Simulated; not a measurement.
# Ge2O6Li4, a composed functional: a self-consistent calculation at fixed positions

Program: an electronic-structure code (development build), plane waves with its own PAW datasets. The cell is strained, with displaced atoms. It was generated, and needn't be a real material.

## Input

Lengths are in Å, energies in eV and positions fractional. Keys for the starting density, mixing and convergence are left out.

```yaml
crystal:
  lattice:
    - [0.000948, 5.436548, -0.000181]
    - [4.778313, -2.717441, 0.000453]
    - [-0.000364, 0.00016, -4.80543]
  atoms:
    - { symbol: Ge, position: [0.199132, 0.022854, 0.503597] }
    - { symbol: Ge, position: [0.821688, 0.999451, 0.004273] }
    - { symbol: O, position: [0.13078, 0.007249, 0.129438] }
    - { symbol: O, position: [0.869778, 0.991116, 0.636572] }
    - { symbol: Li, position: [0.531947, 0.363265, 0.978787] }
    - { symbol: Li, position: [0.477159, 0.645222, 0.485792] }
    - { symbol: Li, position: [0.170213, 0.645388, 0.987375] }
    - { symbol: Li, position: [0.83714, 0.361608, 0.481065] }
    - { symbol: O, position: [0.471519, 0.309233, 0.598116] }
    - { symbol: O, position: [0.52715, 0.696258, 0.088632] }
    - { symbol: O, position: [0.165542, 0.707714, 0.585852] }
    - { symbol: O, position: [0.846897, 0.307132, 0.088229] }
kpoints:
  mp_grid: { grid: [4, 4, 4], shift: [0.0, 0.5, 0.0] }
magnetization:
  spin_polarized: false
scf:
  occupations: { method: fermi_dirac }
  lower_state_search: "off"
hamiltonian:
  pseudopotentials: { kind: paw }
  xc: { exchange: b88, correlation: lyp }
basis:
  ecutwfc: 420
```

## Result

- Free energy: -12855.4150 eV per cell, -1071.2846 eV per atom (its zero depends on the PAW datasets)
- Energy extrapolated to zero smearing: -12855.4150 eV per cell
- Valence electrons: 76
- k-points at the start of the run: 32
- Spin: not polarised

Electrons near each atom are the smooth valence density's integral over a sphere (radii in Å: Ge 1.40, O 0.95, Li 1.40). The spheres may overlap, only waves up to 11 Å⁻¹ are summed, and the values aren't ionic charges.

| Atom | Electrons |
|---|---|
| Ge 1 | 15.45 |
| Ge 2 | 15.42 |
| O 3 | 5.84 |
| O 4 | 5.82 |
| Li 5 | 3.74 |
| Li 6 | 3.66 |
| Li 7 | 3.73 |
| Li 8 | 3.60 |
| O 9 | 5.93 |
| O 10 | 5.84 |
| O 11 | 5.82 |
| O 12 | 5.85 |

Long-wave Fourier components of the smooth valence density, as the integral over the cell of the density times exp(-iG·r), in electrons:

| h k l | d, Å | Re | Im |
|---|---|---|---|
| 0 0 1 | 4.805 | 0.33 | 0.33 |
| 0 1 0 | 4.779 | 20.6 | -1.13 |
| 1 0 0 | 4.726 | 8.86 | -0.78 |
| 1 -1 0 | 4.725 | 10.5 | 0.05 |
| 0 1 -1 | 3.389 | 0.02 | 0.65 |
| 0 1 1 | 3.388 | -0.10 | 0.99 |
| 1 0 -1 | 3.370 | 0.63 | 20.0 |
| 1 0 1 | 3.370 | 2.08 | 19.0 |
| 1 -1 1 | 3.369 | 1.72 | 20.4 |
| 1 -1 -1 | 3.369 | -1.85 | 19.3 |
| 1 1 0 | 2.749 | 22.1 | -1.43 |
| 1 -2 0 | 2.748 | 25.6 | 0.95 |
| 2 -1 0 | 2.718 | -26.5 | 0.85 |
| 0 0 2 | 2.403 | 29.0 | -20.9 |

This state isn't known to be the ground state.
